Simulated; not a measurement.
# Cd4Eu2, r2SCAN with spin-orbit coupling: a self-consistent calculation at fixed positions

Program: an electronic-structure code (development build), plane waves with its own PAW datasets. The cell is a known structure type with other elements put in, then strained and with its atoms displaced. It was generated, and needn't be a real material.

## Input

Lengths are in Å, energies in eV and positions fractional. Keys for the starting density, mixing and convergence are left out.

```yaml
crystal:
  lattice:
    - [4.776388, -0.022752, 0.010498]
    - [-2.407898, 4.172828, 0.049293]
    - [0.016605, 0.099616, 7.489981]
  atoms:
    - { symbol: Cd, position: [0.346494, 0.639448, 0.462601] }
    - { symbol: Cd, position: [0.6638, 0.279788, 0.960183] }
    - { symbol: Cd, position: [0.343961, 0.678382, 0.03148] }
    - { symbol: Cd, position: [0.655669, 0.36468, 0.516269] }
    - { symbol: Eu, position: [0.024716, 0.011107, 0.233845], spin: 7, spin_axis: [0.54372, 0.41641, -0.72868] }
    - { symbol: Eu, position: [0.979143, 0.958727, 0.754217], spin: 7, spin_axis: [0.54372, 0.41641, -0.72868] }
kpoints:
  mp_grid: { grid: [4, 4, 3], shift: [0.5, 0.5, 0.0] }
magnetization:
  noncollinear: true
  spin_orbit: true
scf:
  occupations: { method: fermi_dirac }
hamiltonian:
  pseudopotentials: { kind: paw_fr }
  xc: r2scan
basis:
  ecutwfc: 500
```

## Result

- Free energy: -50565.7573 eV per cell, -8427.6262 eV per atom (its zero depends on the PAW datasets)
- Energy extrapolated to zero smearing: -50565.6399 eV per cell
- Valence electrons: 114
- k-points at the start of the run: 48
- Spin: spinor wavefunctions
- Total spin moment of the cell: about (7.9, 6.0, -10.6) μB

Electrons near each atom are the smooth valence density's integral over a sphere (radii in Å: Cd 1.40, Eu 1.40). The spheres may overlap, only waves up to 11 Å⁻¹ are summed, and the values aren't ionic charges. The spin moments are the program's own, under a smooth weight round each atom that overlaps its neighbours', so an atom can show some of a neighbour's spin and they needn't add up to the total.

| Atom | Electrons | Spin moment (x, y, z), μB |
|---|---|---|
| Cd 1 | 18.94 | 0.02, 0.01, -0.02 |
| Cd 2 | 18.95 | 0.02, 0.01, -0.03 |
| Cd 3 | 18.95 | 0.02, 0.01, -0.03 |
| Cd 4 | 18.94 | 0.02, 0.01, -0.02 |
| Eu 5 | 14.82 | 3.49, 2.67, -4.68 |
| Eu 6 | 14.81 | 3.50, 2.68, -4.68 |

Long-wave Fourier components of the smooth valence density, as its integral over the cell times exp(-iG·r), in electrons:

| h k l | d, Å | Re | Im |
|---|---|---|---|
| 0 0 1 | 7.488 | 1.61 | -1.41 |
| 0 1 0 | 4.160 | -6.84 | 1.24 |
| 1 -1 0 | 4.160 | -4.15 | 0.49 |
| 1 0 0 | 4.125 | -11.1 | 0.24 |
| 0 0 2 | 3.744 | 33.6 | 3.57 |
| 0 1 1 | 3.678 | 18.2 | 0.48 |
| 1 -1 -1 | 3.650 | -19.7 | 4.03 |
| 1 0 1 | 3.639 | -10.6 | 0.67 |
| 1 -1 1 | 3.622 | 1.19 | 2.53 |
| 0 1 -1 | 3.596 | 4.97 | -2.57 |
| 1 0 -1 | 3.587 | 15.3 | -1.24 |
| 0 1 2 | 2.820 | -36.9 | -5.14 |
| 1 0 2 | 2.796 | -46.4 | -2.58 |
| 1 -1 -2 | 2.796 | -38.6 | 7.82 |

This state isn't known to be the ground state.
